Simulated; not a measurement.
# NaInO2, a composed functional: a self-consistent calculation at fixed positions

Program: an electronic-structure code (development build), plane waves with its own PAW datasets. The cell is a known structure type with other elements put in, at an estimated volume, with no exact symmetry. It was generated, and needn't be a real material.

## Input

Lengths are in Å, energies in eV and positions fractional. Keys for the starting density, mixing and convergence are left out.

```yaml
crystal:
  lattice:
    - [1.45509344, 2.54284565, -0.01423593]
    - [-1.5726678, 2.61072757, -0.0062597]
    - [0.02447091, -1.73969757, 5.46258802]
  atoms:
    - { symbol: Na, position: [0.999426, 0.985758, 0.99578] }
    - { symbol: In, position: [0.506872, 0.503289, 0.49932] }
    - { symbol: O, position: [0.213912, 0.232776, 0.685006] }
    - { symbol: O, position: [0.787382, 0.743481, 0.319507] }
kpoints:
  mp_grid: { grid: [7, 7, 4], shift: [0.5, 0.5, 0.5] }
magnetization:
  spin_polarized: false
scf:
  occupations: { method: fermi_dirac }
  lower_state_search: "off"
hamiltonian:
  pseudopotentials: { kind: paw }
  xc: { exchange: slater, correlation: pbe }
basis:
  ecutwfc: 420
```

## Result

- Free energy: -7952.0513 eV per cell, -1988.0128 eV per atom (its zero depends on the PAW datasets)
- Energy extrapolated to zero smearing: -7952.0513 eV per cell
- Valence electrons: 34
- k-points at the start of the run: 98
- Spin: not polarised

Electrons near each atom are the smooth valence density's integral over a sphere (radii in Å: Na 1.40, In 1.40, O 0.95). The spheres may overlap, only waves up to 11 Å⁻¹ are summed, and the values aren't ionic charges.

| Atom | Electrons |
|---|---|
| Na 1 | 8.49 |
| In 2 | 12.83 |
| O 3 | 5.81 |
| O 4 | 5.82 |

Long-wave Fourier components of the smooth valence density, as the integral over the cell of the density times exp(-iG·r), in electrons:

| h k l | d, Å | Re | Im |
|---|---|---|---|
| 0 0 1 | 5.456 | -7.28 | 0.24 |
| 0 0 2 | 2.728 | 7.65 | 0.56 |
| 0 1 0 | 2.627 | -0.15 | 0.71 |
| 1 1 -1 | 2.547 | 0.97 | 0.95 |
| 0 1 -1 | 2.531 | 5.26 | -0.42 |
| 1 0 0 | 2.524 | 1.56 | 0.29 |
| 1 1 0 | 2.450 | 4.84 | -0.35 |
| 1 0 -1 | 2.448 | 4.72 | -0.51 |
| 0 1 1 | 2.232 | 17.5 | 0.95 |
| 1 1 -2 | 2.187 | 16.8 | 0.40 |
| 1 0 1 | 2.161 | 16.3 | -0.14 |
| 0 1 -2 | 2.064 | 4.91 | 0.81 |
| 1 0 -2 | 2.024 | 3.97 | 0.07 |
| 1 1 1 | 2.016 | 4.27 | 1.15 |

This state isn't known to be the ground state.
